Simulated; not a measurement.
# Ge2Yb2Ti2, PBE +U: a self-consistent calculation at fixed positions

Program: an electronic-structure code (development build), plane waves with its own PAW datasets. The cell is a known structure type with other elements put in, at an estimated volume. It was generated, and needn't be a real material.

## Input

Lengths are in Å, energies in eV and positions fractional. Keys for the starting density, mixing and convergence are left out.

```yaml
crystal:
  lattice:
    - [4.21540054, 0.0, 0.0]
    - [-2.10770027, 3.65064538, 0.0]
    - [0.0, 0.0, 7.31322033]
  atoms:
    - { symbol: Ge, position: [0.3333, 0.6667, 0.75] }
    - { symbol: Ge, position: [0.6666, 0.3333, 0.25] }
    - { symbol: Yb, position: [0.0, 0.0, 0.0], spin: 1.0 }
    - { symbol: Yb, position: [0.0, 0.0, 0.5], spin: 1.0 }
    - { symbol: Ti, position: [0.3333, 0.6667, 0.25], spin: 1.0 }
    - { symbol: Ti, position: [0.6666, 0.3333, 0.75], spin: 1.0 }
kpoints:
  mp_grid: { grid: [5, 5, 3], shift: [0.0, 0.0, 0.5] }
magnetization:
  spin_polarized: true
scf:
  occupations: { method: fermi_dirac, width: 0.0233 }
hamiltonian:
  pseudopotentials: { kind: paw }
  xc: pbe
  hubbard:
    projectors: all-electron-ortho-atomic
    sites:
      - { species: Ti, l: d, u_eff: 4.1 }
      - { species: Yb, l: f, u_eff: 2.5 }
basis:
  ecutwfc: 420
```

## Result

- Free energy: -41172.5204 eV per cell, -6862.0867 eV per atom (its zero depends on the PAW datasets)
- Energy extrapolated to zero smearing: -41172.5187 eV per cell
- Valence electrons: 100
- k-points at the start of the run: 38 (the crystal's symmetry wasn't imposed)
- Spin: collinear
- Total spin moment of the cell: about 3.7 μB

Electrons near each atom are the smooth valence density's integral over a sphere (radii in Å: Ge 1.40, Yb 1.40, Ti 1.40). The spheres may overlap, only waves up to 11 Å⁻¹ are summed, and the values aren't ionic charges. The spin moments are the program's own, from other spheres that don't overlap.

| Atom | Electrons | Spin moment, μB |
|---|---|---|
| Ge 1 | 13.47 | -0.06 |
| Ge 2 | 13.47 | -0.06 |
| Yb 3 | 22.29 | 0.02 |
| Yb 4 | 22.29 | 0.02 |
| Ti 5 | 11.14 | 1.35 |
| Ti 6 | 11.14 | 1.35 |

Long-wave Fourier components of the smooth valence density, as its integral over the cell times exp(-iG·r), in electrons:

| h k l | d, Å | Re | Im |
|---|---|---|---|
| 0 0 2 | 3.657 | -1.95 | 0.00 |
| 0 1 0 | 3.651 | 17.4 | 0.00 |
| 1 0 0 | 3.651 | 17.4 | -0.01 |
| 1 -1 0 | 3.651 | 17.4 | -0.01 |
| 0 1 1 | 3.266 | -4.24 | 0.00 |
| 0 1 -1 | 3.266 | 4.24 | 0.00 |
| 1 0 1 | 3.266 | 4.24 | 0.00 |
| 1 0 -1 | 3.266 | -4.24 | 0.00 |
| 1 -1 1 | 3.266 | -4.24 | 0.00 |
| 1 -1 -1 | 3.266 | 4.24 | 0.00 |
| 0 1 2 | 2.583 | 45.2 | 0.00 |
| 0 1 -2 | 2.583 | 45.2 | 0.00 |
| 1 0 2 | 2.583 | 45.2 | 0.00 |
| 1 0 -2 | 2.583 | 45.2 | 0.00 |

This state isn't known to be the ground state.
